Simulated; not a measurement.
# H4Cl4O8, PBE: a self-consistent calculation at fixed positions

Program: an electronic-structure code (development build), plane waves with its own PAW datasets. The cell is a known structure type with other elements put in, then strained and with its atoms displaced. It was generated, and needn't be a real material.

## Input

Lengths are in Å, energies in eV and positions fractional. Keys for the starting density, mixing and convergence are left out.

```yaml
crystal:
  lattice:
    - [5.698604, 0.133731, -0.010427]
    - [0.147031, 6.249018, 0.005695]
    - [-0.010508, 0.00522, 5.825419]
  atoms:
    - { symbol: H, position: [0.001429, 0.109897, 0.250182] }
    - { symbol: H, position: [0.500219, 0.891201, 0.260377] }
    - { symbol: H, position: [0.005932, 0.893313, 0.751273] }
    - { symbol: H, position: [0.497146, 0.12117, 0.749947] }
    - { symbol: Cl, position: [0.998267, 0.631413, 0.256854] }
    - { symbol: Cl, position: [0.497954, 0.361013, 0.248971] }
    - { symbol: Cl, position: [0.990161, 0.370125, 0.757332] }
    - { symbol: Cl, position: [0.505172, 0.631302, 0.748072] }
    - { symbol: O, position: [0.351254, 0.228802, 0.10792] }
    - { symbol: O, position: [0.143949, 0.763033, 0.10454] }
    - { symbol: O, position: [0.845269, 0.776298, 0.394104] }
    - { symbol: O, position: [0.640747, 0.239919, 0.385245] }
    - { symbol: O, position: [0.661677, 0.781991, 0.8966] }
    - { symbol: O, position: [0.844205, 0.227706, 0.898074] }
    - { symbol: O, position: [0.146997, 0.221582, 0.604415] }
    - { symbol: O, position: [0.343672, 0.77749, 0.607513] }
kpoints:
  mp_grid: { grid: [3, 3, 3], shift: [0.5, 0.5, 0.0] }
magnetization:
  spin_polarized: false
scf:
  occupations: { method: fermi_dirac }
  lower_state_search: "off"
hamiltonian:
  pseudopotentials: { kind: paw }
  xc: pbe
basis:
  ecutwfc: 420
```

## Result

- Free energy: -8888.1395 eV per cell, -555.5087 eV per atom (its zero depends on the PAW datasets)
- Energy extrapolated to zero smearing: -8888.1061 eV per cell
- Valence electrons: 80
- k-points at the start of the run: 14
- Spin: not polarised

Electrons near each atom are the smooth valence density's integral over a sphere (radii in Å: H 0.66, Cl 1.28, O 0.95). The spheres may overlap, only waves up to 11 Å⁻¹ are summed, and the values aren't ionic charges.

| Atom | Electrons |
|---|---|
| H 1 | 0.37 |
| H 2 | 0.37 |
| H 3 | 0.35 |
| H 4 | 0.37 |
| Cl 5 | 8.04 |
| Cl 6 | 8.84 |
| Cl 7 | 7.72 |
| Cl 8 | 7.53 |
| O 9 | 5.85 |
| O 10 | 5.79 |
| O 11 | 5.82 |
| O 12 | 6.09 |
| O 13 | 5.63 |
| O 14 | 5.78 |
| O 15 | 5.69 |
| O 16 | 5.75 |

Long-wave Fourier components of the smooth valence density, as its integral over the cell times exp(-iG·r), in electrons:

| h k l | d, Å | Re | Im |
|---|---|---|---|
| 0 1 0 | 6.244 | -6.37 | -0.24 |
| 0 0 1 | 5.825 | 0.30 | -0.39 |
| 1 0 0 | 5.694 | 0.19 | 0.77 |
| 1 1 0 | 4.309 | -0.29 | 0.86 |
| 0 1 1 | 4.263 | -0.62 | 0.06 |
| 0 1 -1 | 4.255 | 0.43 | -0.94 |
| 1 -1 0 | 4.112 | 0.06 | -1.32 |
| 1 0 -1 | 4.079 | 0.55 | 0.25 |
| 1 0 1 | 4.064 | 0.01 | 1.17 |
| 1 1 -1 | 3.467 | -23.8 | 0.70 |
| 1 1 1 | 3.462 | 23.2 | 1.34 |
| 1 -1 -1 | 3.366 | 21.7 | 0.90 |
| 1 -1 1 | 3.353 | -22.8 | 0.29 |
| 0 2 0 | 3.122 | -35.0 | 0.81 |

This state isn't known to be the ground state.
